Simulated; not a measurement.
# Pd2Mn2V2O8, r2SCAN: a self-consistent calculation at fixed positions

Program: an electronic-structure code (development build), plane waves with its own PAW datasets. The cell is a known structure type with other elements put in, at an estimated volume. It was generated, and needn't be a real material.

## Input

Lengths are in Å, energies in eV and positions fractional. Keys for the starting density, mixing and convergence are left out.

```yaml
crystal:
  lattice:
    - [2.87768, 4.379425, 0.0]
    - [2.87768, -4.379425, 0.0]
    - [0.0, 0.0, -6.374954]
  atoms:
    - { symbol: Pd, position: [0.3223, 0.6777, 0.25] }
    - { symbol: Pd, position: [0.6777, 0.3223, 0.75] }
    - { symbol: Mn, position: [0.0, 0.0, 0.5] }
    - { symbol: Mn, position: [0.0, 0.0, 0.0] }
    - { symbol: V, position: [0.64184, 0.35816, 0.25] }
    - { symbol: V, position: [0.35816, 0.64184, 0.75] }
    - { symbol: O, position: [0.7221, 0.7725, 0.75] }
    - { symbol: O, position: [0.2779, 0.2275, 0.25] }
    - { symbol: O, position: [0.7725, 0.7221, 0.25] }
    - { symbol: O, position: [0.2275, 0.2779, 0.75] }
    - { symbol: O, position: [0.2438, 0.7562, 0.5375] }
    - { symbol: O, position: [0.7562, 0.2438, 0.0375] }
    - { symbol: O, position: [0.7562, 0.2438, 0.4625] }
    - { symbol: O, position: [0.2438, 0.7562, 0.9625] }
kpoints:
  mp_grid: { grid: [4, 4, 3], shift: [0.5, 0.5, 0.5] }
magnetization:
  spin_polarized: false
scf:
  occupations: { method: fermi_dirac }
  lower_state_search: "off"
hamiltonian:
  pseudopotentials: { kind: paw }
  xc: r2scan
basis:
  ecutwfc: 500
```

## Result

- Free energy: -32159.4979 eV per cell, -2297.1070 eV per atom (its zero depends on the PAW datasets)
- Energy extrapolated to zero smearing: -32159.2644 eV per cell
- Valence electrons: 140
- k-points at the start of the run: 12
- Spin: not polarised

Electrons near each atom are the smooth valence density's integral over a sphere (radii in Å: Pd 1.40, Mn 1.40, V 1.40, O 0.95). The spheres may overlap, only waves up to 11 Å⁻¹ are summed, and the values aren't ionic charges.

| Atom | Electrons |
|---|---|
| Pd 1 | 17.51 |
| Pd 2 | 17.51 |
| Mn 3 | 14.25 |
| Mn 4 | 14.25 |
| V 5 | 14.79 |
| V 6 | 14.79 |
| O 7 | 5.74 |
| O 8 | 5.74 |
| O 9 | 5.74 |
| O 10 | 5.74 |
| O 11 | 5.81 |
| O 12 | 5.81 |
| O 13 | 5.81 |
| O 14 | 5.81 |

Long-wave Fourier components of the smooth valence density, as its integral over the cell times exp(-iG·r), in electrons:

| h k l | d, Å | Re | Im |
|---|---|---|---|
| 0 1 0 | 4.810 | -0.46 | 0.00 |
| 1 0 0 | 4.810 | -0.46 | 0.00 |
| 1 -1 0 | 4.379 | 1.48 | 0.00 |
| 0 1 1 | 3.840 | 4.91 | 0.00 |
| 0 1 -1 | 3.840 | -4.91 | 0.00 |
| 1 0 1 | 3.840 | -4.91 | 0.00 |
| 1 0 -1 | 3.840 | 4.91 | 0.00 |
| 1 -1 1 | 3.610 | -2.92 | 0.00 |
| 1 -1 -1 | 3.610 | 2.92 | 0.00 |
| 0 0 2 | 3.188 | -22.2 | 0.00 |
| 1 1 0 | 2.878 | 58.2 | 0.00 |
| 0 1 2 | 2.657 | 38.7 | 0.00 |
| 0 1 -2 | 2.657 | 38.7 | 0.00 |
| 1 0 2 | 2.657 | 38.7 | 0.00 |

This state isn't known to be the ground state.
